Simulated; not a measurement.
# TbC6, PBE +U: a self-consistent calculation at fixed positions

Program: an electronic-structure code (development build), plane waves with its own PAW datasets. The cell is a known structure type with other elements put in, at an estimated volume. It was generated, and needn't be a real material.

## Input

Lengths are in Å, energies in eV and positions fractional. Keys for the starting density, mixing and convergence are left out.

```yaml
crystal:
  lattice:
    - [4.18895029, 0.0, 0.0]
    - [0.0, 4.18895029, 0.0]
    - [0.0, 0.0, 4.18895029]
  atoms:
    - { symbol: Tb, position: [0.0, 0.0, 0.0], spin: 4.2 }
    - { symbol: C, position: [0.2043, 0.5, 0.5] }
    - { symbol: C, position: [0.5, 0.2043, 0.5] }
    - { symbol: C, position: [0.7957, 0.5, 0.5] }
    - { symbol: C, position: [0.5, 0.7957, 0.5] }
    - { symbol: C, position: [0.5, 0.5, 0.2043] }
    - { symbol: C, position: [0.5, 0.5, 0.7957] }
  symmetry: { detect: false, time_reversal: true }
kpoints:
  mp_grid: { grid: [4, 4, 4], shift: [0.5, 0.5, 0.5] }
magnetization:
  spin_polarized: true
scf:
  occupations: { method: cold, width: 0.1258 }
hamiltonian:
  pseudopotentials: { kind: paw }
  xc: pbe
  hubbard:
    projectors: all-electron-ortho-atomic
    sites: [{ species: Tb, l: f, u_eff: 4.96 }]
basis:
  ecutwfc: 420
```

## Result

- Free energy: -11430.7795 eV per cell, -1632.9685 eV per atom (its zero depends on the PAW datasets)
- Energy extrapolated to zero smearing: -11430.7809 eV per cell
- Valence electrons: 43
- k-points at the start of the run: 32
- Spin: collinear
- Total spin moment of the cell: about 5.4 μB

Electrons near each atom are the smooth valence density's integral over a sphere (radii in Å: Tb 1.40, C 1.06). The spheres may overlap, only waves up to 11 Å⁻¹ are summed, and the values aren't ionic charges. The spin moments are the program's own, from other spheres that don't overlap.

| Atom | Electrons | Spin moment, μB |
|---|---|---|
| Tb 1 | 16.65 | 5.60 |
| C 2 | 3.99 | -0.04 |
| C 3 | 3.99 | -0.04 |
| C 4 | 3.99 | -0.04 |
| C 5 | 3.99 | -0.04 |
| C 6 | 3.99 | -0.04 |
| C 7 | 3.99 | -0.04 |

Eigenvalues of the Hubbard occupation matrices (spin up; spin down):

- Tb 1 4f: 1.00 1.00 1.00 1.00 1.00 1.00 1.00; 0.00 0.00 0.01 0.01 0.01 0.44 1.00

Long-wave Fourier components of the smooth valence density, as its integral over the cell times exp(-iG·r), in electrons:

| h k l | d, Å | Re | Im |
|---|---|---|---|
| 0 0 1 | 4.189 | 4.03 | 0.00 |
| 0 1 0 | 4.189 | 4.03 | 0.00 |
| 1 0 0 | 4.189 | 4.03 | 0.00 |
| 0 1 1 | 2.962 | 13.2 | 0.00 |
| 0 1 -1 | 2.962 | 13.2 | 0.00 |
| 1 0 1 | 2.962 | 13.2 | 0.00 |
| 1 0 -1 | 2.962 | 13.2 | 0.00 |
| 1 1 0 | 2.962 | 13.2 | 0.00 |
| 1 -1 0 | 2.962 | 13.2 | 0.00 |
| 1 1 1 | 2.418 | 12.6 | 0.00 |
| 1 1 -1 | 2.418 | 12.6 | 0.00 |
| 1 -1 1 | 2.418 | 12.6 | 0.00 |
| 1 -1 -1 | 2.418 | 12.6 | 0.00 |
| 0 0 2 | 2.095 | 11.1 | 0.00 |

This state isn't known to be the ground state. An open f shell has many self-consistent states, and a run often ends in a higher one.
